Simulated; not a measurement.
# Cu2F4, PBE: a self-consistent calculation at fixed positions

Program: an electronic-structure code (development build), plane waves with its own PAW datasets. The cell is strained, with displaced atoms. It was generated, and needn't be a real material.

## Input

Lengths are in Å, energies in eV and positions fractional. Keys for the starting density, mixing and convergence are left out.

```yaml
crystal:
  lattice:
    - [3.194244, 0.078224, 0.059688]
    - [0.10801, 4.627374, 0.01944]
    - [0.602683, 0.032264, 4.503578]
  atoms:
    - { symbol: Cu, position: [0.963815, 0.998276, 0.010427] }
    - { symbol: Cu, position: [0.470535, 0.498786, 0.511777] }
    - { symbol: F, position: [0.974067, 0.294828, 0.298549] }
    - { symbol: F, position: [0.511637, 0.793625, 0.222702] }
    - { symbol: F, position: [0.034839, 0.698865, 0.70419] }
    - { symbol: F, position: [0.479892, 0.206151, 0.796297] }
kpoints:
  mp_grid: { grid: [6, 4, 4], shift: [0.5, 0.5, 0.0] }
magnetization:
  spin_polarized: false
scf:
  occupations: { method: fermi_dirac }
  lower_state_search: "off"
hamiltonian:
  pseudopotentials: { kind: paw }
  xc: pbe
basis:
  ecutwfc: 420
```

## Result

- Free energy: -16481.2016 eV per cell, -2746.8669 eV per atom (its zero depends on the PAW datasets)
- Energy extrapolated to zero smearing: -16481.1369 eV per cell
- Valence electrons: 66
- k-points at the start of the run: 48
- Spin: not polarised

Electrons near each atom are the smooth valence density's integral over a sphere (radii in Å: Cu 1.40, F 0.96). The spheres may overlap, only waves up to 11 Å⁻¹ are summed, and the values aren't ionic charges.

| Atom | Electrons |
|---|---|
| Cu 1 | 18.82 |
| Cu 2 | 19.42 |
| F 3 | 6.71 |
| F 4 | 6.72 |
| F 5 | 6.75 |
| F 6 | 6.72 |

Long-wave Fourier components of the smooth valence density, as its integral over the cell times exp(-iG·r), in electrons:

| h k l | d, Å | Re | Im |
|---|---|---|---|
| 0 1 0 | 4.623 | -0.31 | -0.03 |
| 0 0 1 | 4.491 | -0.78 | -0.01 |
| 0 1 1 | 3.233 | 31.5 | -2.57 |
| 0 1 -1 | 3.210 | 30.9 | 2.06 |
| 1 0 0 | 3.156 | -0.24 | 0.01 |
| 1 0 1 | 2.787 | 25.1 | 3.87 |
| 1 1 0 | 2.664 | 21.8 | 5.74 |
| 1 -1 0 | 2.552 | 19.8 | 5.41 |
| 1 1 1 | 2.436 | -18.2 | 1.17 |
| 1 0 -1 | 2.416 | 17.4 | 6.90 |
| 1 -1 1 | 2.341 | 17.5 | -0.21 |
| 0 2 0 | 2.312 | 9.94 | 0.15 |
| 0 0 2 | 2.246 | 9.26 | -2.39 |
| 1 1 -1 | 2.170 | 15.5 | 1.05 |

This state isn't known to be the ground state.
